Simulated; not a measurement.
# Si7BSm4, PBE: a self-consistent calculation at fixed positions

Program: an electronic-structure code (development build), plane waves with its own PAW datasets. The cell is a crystal's, with a point defect. It was generated, and needn't be a real material.

## Input

Lengths are in Å, energies in eV and positions fractional. Keys for the starting density, mixing and convergence are left out.

```yaml
crystal:
  lattice:
    - [-0.099199, 8.024061, 0.021208]
    - [3.94183, -0.049599, -0.007973]
    - [1.959269, 1.963721, -6.417164]
  atoms:
    - { symbol: Si, position: [0.22986, 0.399029, 0.138098] }
    - { symbol: Si, position: [0.717501, 0.436885, 0.143642] }
    - { symbol: B, position: [0.075344, 0.645111, 0.653528] }
    - { symbol: Si, position: [0.580763, 0.598573, 0.670065] }
    - { symbol: Si, position: [0.177299, 0.820771, 0.315144] }
    - { symbol: Si, position: [0.687503, 0.835805, 0.33845] }
    - { symbol: Si, position: [0.329635, 0.574048, 0.818629] }
    - { symbol: Si, position: [0.755291, 0.573118, 0.838001] }
    - { symbol: Sm, position: [0.030249, 0.059925, 0.924182] }
    - { symbol: Sm, position: [0.519807, 0.915059, 0.961756] }
    - { symbol: Sm, position: [0.36698, 0.251923, 0.50565] }
    - { symbol: Sm, position: [0.917512, 0.208177, 0.517884] }
kpoints:
  mp_grid: { grid: [3, 5, 3], shift: [0.5, 0.0, 0.5] }
magnetization:
  spin_polarized: false
scf:
  occupations: { method: fermi_dirac }
  lower_state_search: "off"
hamiltonian:
  pseudopotentials: { kind: paw }
  xc: pbe
basis:
  ecutwfc: 420
```

## Result

- Free energy: -37568.4327 eV per cell, -3130.7027 eV per atom (its zero depends on the PAW datasets)
- Energy extrapolated to zero smearing: -37567.1473 eV per cell
- Valence electrons: 95
- k-points at the start of the run: 23
- Spin: not polarised

Electrons near each atom are the smooth valence density's integral over a sphere (radii in Å: Si 1.40, B 1.15, Sm 1.40). The spheres may overlap, only waves up to 11 Å⁻¹ are summed, and the values aren't ionic charges.

| Atom | Electrons |
|---|---|
| Si 1 | 4.01 |
| Si 2 | 3.94 |
| B 3 | 2.69 |
| Si 4 | 4.49 |
| Si 5 | 3.76 |
| Si 6 | 3.71 |
| Si 7 | 4.29 |
| Si 8 | 4.33 |
| Sm 9 | 13.87 |
| Sm 10 | 14.20 |
| Sm 11 | 13.90 |
| Sm 12 | 13.91 |

Long-wave Fourier components of the smooth valence density, as its integral over the cell times exp(-iG·r), in electrons:

| h k l | d, Å | Re | Im |
|---|---|---|---|
| 1 0 0 | 7.669 | 0.57 | -3.63 |
| 0 0 1 | 6.418 | -0.77 | 11.7 |
| 1 0 1 | 5.837 | -4.66 | 4.77 |
| 1 0 -1 | 4.335 | -3.92 | 0.26 |
| 2 0 0 | 3.834 | 18.0 | 7.74 |
| 2 0 1 | 3.823 | 9.67 | -11.2 |
| 0 1 1 | 3.772 | 11.8 | 22.0 |
| 0 1 0 | 3.763 | 14.0 | -13.6 |
| 1 -1 0 | 3.536 | 8.27 | 10.7 |
| 1 1 1 | 3.471 | 3.23 | -6.14 |
| 1 0 2 | 3.329 | -0.07 | -1.10 |
| 1 -1 -1 | 3.304 | 0.00 | 1.54 |
| 1 1 0 | 3.240 | -0.38 | -9.17 |
| 0 0 2 | 3.209 | 27.0 | 8.32 |

This state isn't known to be the ground state.
